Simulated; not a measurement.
# Ba2S, LDA: a self-consistent calculation at fixed positions

Program: an electronic-structure code (development build), plane waves with its own PAW datasets. The cell is a known structure type with other elements put in, then strained and with its atoms displaced. It was generated, and needn't be a real material.

## Input

Lengths are in Å, energies in eV and positions fractional. Keys for the starting density, mixing and convergence are left out.

```yaml
crystal:
  lattice:
    - [2.191277, 3.600059, 0.082517]
    - [-2.130003, 3.564682, -0.009207]
    - [0.14975, -2.30972, 8.021494]
  atoms:
    - { symbol: Ba, position: [0.379578, 0.190383, 0.778391] }
    - { symbol: Ba, position: [0.717357, 0.796227, 0.239069] }
    - { symbol: S, position: [0.024937, 0.040235, 0.994768] }
kpoints:
  mp_grid: { grid: [5, 5, 3], shift: [0.5, 0.0, 0.0] }
magnetization:
  spin_polarized: false
scf:
  occupations: { method: fermi_dirac, width: 0.0223 }
  lower_state_search: "off"
hamiltonian:
  pseudopotentials: { kind: paw }
  xc: lda
basis:
  ecutwfc: 420
```

## Result

- Free energy: -12432.5580 eV per cell, -4144.1860 eV per atom (its zero depends on the PAW datasets)
- Energy extrapolated to zero smearing: -12432.5561 eV per cell
- Valence electrons: 26
- k-points at the start of the run: 38
- Spin: not polarised

Electrons near each atom are the smooth valence density's integral over a sphere (radii in Å: Ba 1.40, S 1.32). The spheres may overlap, only waves up to 11 Å⁻¹ are summed, and the values aren't ionic charges.

| Atom | Electrons |
|---|---|
| Ba 1 | 7.41 |
| Ba 2 | 7.37 |
| S 3 | 5.35 |

Long-wave Fourier components of the smooth valence density, as its integral over the cell times exp(-iG·r), in electrons:

| h k l | d, Å | Re | Im |
|---|---|---|---|
| 0 0 1 | 8.039 | 7.51 | 0.07 |
| 0 0 2 | 4.020 | -6.01 | 1.37 |
| 1 0 0 | 3.707 | -0.77 | 0.77 |
| 0 1 0 | 3.616 | 6.41 | -0.79 |
| 0 1 -1 | 3.538 | -4.61 | -1.75 |
| 1 1 -1 | 3.533 | 3.59 | -1.54 |
| 1 0 -1 | 3.513 | -4.61 | 1.40 |
| 1 1 0 | 3.452 | -5.10 | 0.87 |
| 1 0 1 | 3.237 | 8.89 | -2.56 |
| 0 1 1 | 3.101 | 9.93 | -0.71 |
| 1 1 -2 | 3.053 | 9.43 | -2.37 |
| 0 1 -2 | 2.959 | -1.24 | -1.39 |
| 1 1 1 | 2.903 | 0.45 | -0.31 |
| 1 0 -2 | 2.884 | 4.04 | -0.87 |

This state isn't known to be the ground state.
